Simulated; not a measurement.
# Ba16O16, PBE +U: a self-consistent calculation at fixed positions

Program: an electronic-structure code (development build), plane waves with its own PAW datasets. The cell is a crystal's, with a point defect. It was generated, and needn't be a real material.

## Input

Lengths are in Å, energies in eV and positions fractional. Keys for the starting density, mixing and convergence are left out.

```yaml
crystal:
  lattice:
    - [-5.49857478, 5.49857478, 5.49857478]
    - [5.49857478, -5.49857478, 5.49857478]
    - [5.49857478, 5.49857478, -5.49857478]
  atoms:
    - { symbol: Ba, position: [0.990375067, 0.990375067, 0.0] }
    - { symbol: Ba, position: [0.990375067, 0.25, 0.740375067] }
    - { symbol: Ba, position: [0.0, 0.5, 0.5] }
    - { symbol: Ba, position: [0.0, 0.75, 0.25] }
    - { symbol: Ba, position: [0.25, 0.990375067, 0.740375067] }
    - { symbol: Ba, position: [0.25, 0.25, 0.5] }
    - { symbol: Ba, position: [0.25, 0.509624933, 0.259624933] }
    - { symbol: Ba, position: [0.25, 0.75, 0.0] }
    - { symbol: Ba, position: [0.5, 0.0, 0.5] }
    - { symbol: Ba, position: [0.509624933, 0.25, 0.259624933] }
    - { symbol: Ba, position: [0.509624933, 0.509624933, 0.0] }
    - { symbol: Ba, position: [0.5, 0.75, 0.75] }
    - { symbol: Ba, position: [0.75, 0.0, 0.25] }
    - { symbol: Ba, position: [0.75, 0.25, 0.0] }
    - { symbol: Ba, position: [0.75, 0.5, 0.75] }
    - { symbol: Ba, position: [0.75, 0.75, 0.5] }
    - { symbol: O, position: [0.5, 0.5, 0.5] }
    - { symbol: O, position: [0.5, 0.75, 0.25] }
    - { symbol: O, position: [0.5, 0.0, 0.0] }
    - { symbol: O, position: [0.5, 0.25, 0.75] }
    - { symbol: O, position: [0.75, 0.5, 0.25] }
    - { symbol: O, position: [0.75, 0.75, 0.0] }
    - { symbol: O, position: [0.75, 0.0, 0.75] }
    - { symbol: O, position: [0.75, 0.25, 0.5] }
    - { symbol: O, position: [0.0, 0.5, 0.0] }
    - { symbol: O, position: [0.0, 0.75, 0.75] }
    - { symbol: O, position: [0.0, 0.0, 0.5] }
    - { symbol: O, position: [0.0, 0.25, 0.25] }
    - { symbol: O, position: [0.25, 0.5, 0.75] }
    - { symbol: O, position: [0.25, 0.75, 0.5] }
    - { symbol: O, position: [0.25, 0.0, 0.25] }
    - { symbol: O, position: [0.25, 0.25, 0.0] }
kpoints:
  mp_grid: { grid: [3, 3, 3], shift: [0.5, 0.5, 0.5] }
magnetization:
  spin_polarized: true
  initial_magnetization: 1.0
scf:
  occupations: { method: fermi_dirac, width: 0.0135 }
hamiltonian:
  pseudopotentials: { kind: paw }
  xc: pbe
  hubbard:
    projectors: all-electron-ortho-atomic
    sites: [{ species: O, l: p, u_eff: 6.95 }]
basis:
  ecutwfc: 420
total_charge: 1
```

## Result

- Free energy: -104295.4160 eV per cell, -3259.2317 eV per atom (its zero depends on the PAW datasets)
- Energy extrapolated to zero smearing: -104295.4160 eV per cell
- Valence electrons: 255
- k-points at the start of the run: 14 (the crystal's symmetry wasn't imposed)
- Spin: collinear

Electrons near each atom are the smooth valence density's integral over a sphere (radii in Å: Ba 1.40, O 0.95). The spheres may overlap, only waves up to 11 Å⁻¹ are summed, and the values aren't ionic charges. The spin moments are the program's own, from other spheres that don't overlap.

| Atom | Electrons | Spin moment, μB |
|---|---|---|
| Ba 1 | 7.39 | 0.00 |
| Ba 2 | 7.39 | 0.00 |
| Ba 3 | 7.40 | 0.00 |
| Ba 4 | 7.40 | 0.00 |
| Ba 5 | 7.39 | 0.00 |
| Ba 6 | 7.40 | 0.00 |
| Ba 7 | 7.39 | 0.00 |
| Ba 8 | 7.40 | 0.00 |
| Ba 9 | 7.40 | 0.00 |
| Ba 10 | 7.39 | 0.00 |
| Ba 11 | 7.39 | 0.00 |
| Ba 12 | 7.40 | 0.00 |
| Ba 13 | 7.40 | 0.00 |
| Ba 14 | 7.40 | 0.00 |
| Ba 15 | 7.40 | 0.00 |
| Ba 16 | 7.40 | 0.00 |
| O 17 | 5.69 | 0.00 |
| O 18 | 5.69 | 0.00 |
| O 19 | 5.69 | 0.00 |
| O 20 | 5.69 | 0.00 |
| O 21 | 5.69 | 0.00 |
| O 22 | 5.71 | 0.01 |
| O 23 | 5.69 | 0.00 |
| O 24 | 5.71 | 0.01 |
| O 25 | 5.69 | 0.00 |
| O 26 | 5.69 | 0.00 |
| O 27 | 5.69 | 0.00 |
| O 28 | 5.69 | 0.00 |
| O 29 | 5.69 | 0.00 |
| O 30 | 5.71 | 0.01 |
| O 31 | 5.69 | 0.00 |
| O 32 | 5.44 | 0.92 |

Long-wave Fourier components of the smooth valence density, as its integral over the cell times exp(-iG·r), in electrons:

| h k l | d, Å | Re | Im |
|---|---|---|---|
| 0 0 1 | 7.776 | -2.24 | 0.00 |
| 0 1 0 | 7.776 | 0.00 | 2.22 |
| 0 1 -1 | 7.776 | 0.00 | 2.22 |
| 1 0 0 | 7.776 | 0.00 | 2.24 |
| 1 0 -1 | 7.776 | 0.00 | 2.24 |
| 1 -1 0 | 7.776 | -2.22 | 0.00 |
| 1 1 -1 | 5.499 | 0.38 | 0.00 |
| 1 -1 1 | 5.499 | -0.38 | 0.00 |
| 1 -1 -1 | 5.499 | -0.38 | 0.00 |
| 0 1 1 | 4.490 | 0.00 | 1.65 |
| 0 1 -2 | 4.490 | 0.00 | 1.65 |
| 0 2 -1 | 4.490 | 1.56 | 0.00 |
| 1 0 1 | 4.490 | 0.00 | 1.68 |
| 1 0 -2 | 4.490 | 0.00 | 1.68 |

This state isn't known to be the ground state.
